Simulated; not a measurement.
# Ge2Cd2S8Li4, r2SCAN: a self-consistent calculation at fixed positions

Program: an electronic-structure code (development build), plane waves with its own PAW datasets. The cell is a known structure type with other elements put in, then strained and with its atoms displaced. It was generated, and needn't be a real material.

## Input

Lengths are in Å, energies in eV and positions fractional. Keys for the starting density, mixing and convergence are left out.

```yaml
crystal:
  lattice:
    - [7.583862, 0.041519, -0.143774]
    - [0.036367, 6.673703, 0.070227]
    - [-0.117263, 0.065392, 6.236801]
  atoms:
    - { symbol: Ge, position: [0.508549, 0.176042, 0.800528] }
    - { symbol: Ge, position: [0.9948, 0.835686, 0.312228] }
    - { symbol: Cd, position: [0.486697, 0.834065, 0.305942] }
    - { symbol: Cd, position: [0.017325, 0.153851, 0.814387] }
    - { symbol: S, position: [0.492597, 0.181903, 0.164555] }
    - { symbol: S, position: [0.00014, 0.837042, 0.678621] }
    - { symbol: S, position: [0.506108, 0.858937, 0.677396] }
    - { symbol: S, position: [0.004175, 0.140012, 0.205686] }
    - { symbol: S, position: [0.252839, 0.343646, 0.686808] }
    - { symbol: S, position: [0.245482, 0.676234, 0.175808] }
    - { symbol: S, position: [0.743225, 0.341002, 0.680327] }
    - { symbol: S, position: [0.761346, 0.647531, 0.174344] }
    - { symbol: Li, position: [0.24266, 0.318454, 0.3112] }
    - { symbol: Li, position: [0.242001, 0.664523, 0.797423] }
    - { symbol: Li, position: [0.75978, 0.314649, 0.307734] }
    - { symbol: Li, position: [0.745373, 0.645135, 0.797038] }
kpoints:
  mp_grid: { grid: [3, 3, 3], shift: [0.5, 0.5, 0.0] }
magnetization:
  spin_polarized: false
scf:
  occupations: { method: fermi_dirac }
  lower_state_search: "off"
hamiltonian:
  pseudopotentials: { kind: paw }
  xc: r2scan
basis:
  ecutwfc: 500
```

## Result

- Free energy: -33223.4458 eV per cell, -2076.4654 eV per atom (its zero depends on the PAW datasets)
- Energy extrapolated to zero smearing: -33223.4458 eV per cell
- Valence electrons: 128
- k-points at the start of the run: 14
- Spin: not polarised

Electrons near each atom are the smooth valence density's integral over a sphere (radii in Å: Ge 1.40, Cd 1.40, S 1.32, Li 1.40). The spheres may overlap, only waves up to 11 Å⁻¹ are summed, and the values aren't ionic charges.

| Atom | Electrons |
|---|---|
| Ge 1 | 13.14 |
| Ge 2 | 13.19 |
| Cd 3 | 19.04 |
| Cd 4 | 19.02 |
| S 5 | 5.43 |
| S 6 | 5.50 |
| S 7 | 5.47 |
| S 8 | 5.57 |
| S 9 | 5.48 |
| S 10 | 5.48 |
| S 11 | 5.45 |
| S 12 | 5.36 |
| Li 13 | 3.08 |
| Li 14 | 3.13 |
| Li 15 | 3.12 |
| Li 16 | 3.16 |

Long-wave Fourier components of the smooth valence density, as the integral over the cell of the density times exp(-iG·r), in electrons:

| h k l | d, Å | Re | Im |
|---|---|---|---|
| 1 0 0 | 7.579 | 0.50 | -2.65 |
| 0 1 0 | 6.672 | 26.9 | -0.27 |
| 0 0 1 | 6.232 | -0.28 | 0.19 |
| 1 1 0 | 5.037 | 2.29 | -8.58 |
| 1 -1 0 | 4.980 | 1.90 | 4.26 |
| 1 0 -1 | 4.906 | 3.73 | -8.49 |
| 1 0 1 | 4.727 | 3.19 | 7.43 |
| 0 1 1 | 4.604 | 36.8 | -14.8 |
| 0 1 -1 | 4.507 | -37.6 | -13.8 |
| 1 -1 -1 | 3.970 | 1.66 | -7.10 |
| 1 1 -1 | 3.935 | 3.85 | -3.43 |
| 1 1 1 | 3.900 | -0.34 | 2.52 |
| 1 -1 1 | 3.815 | 4.32 | 5.72 |
| 2 0 0 | 3.790 | 42.5 | -1.49 |

This state isn't known to be the ground state.
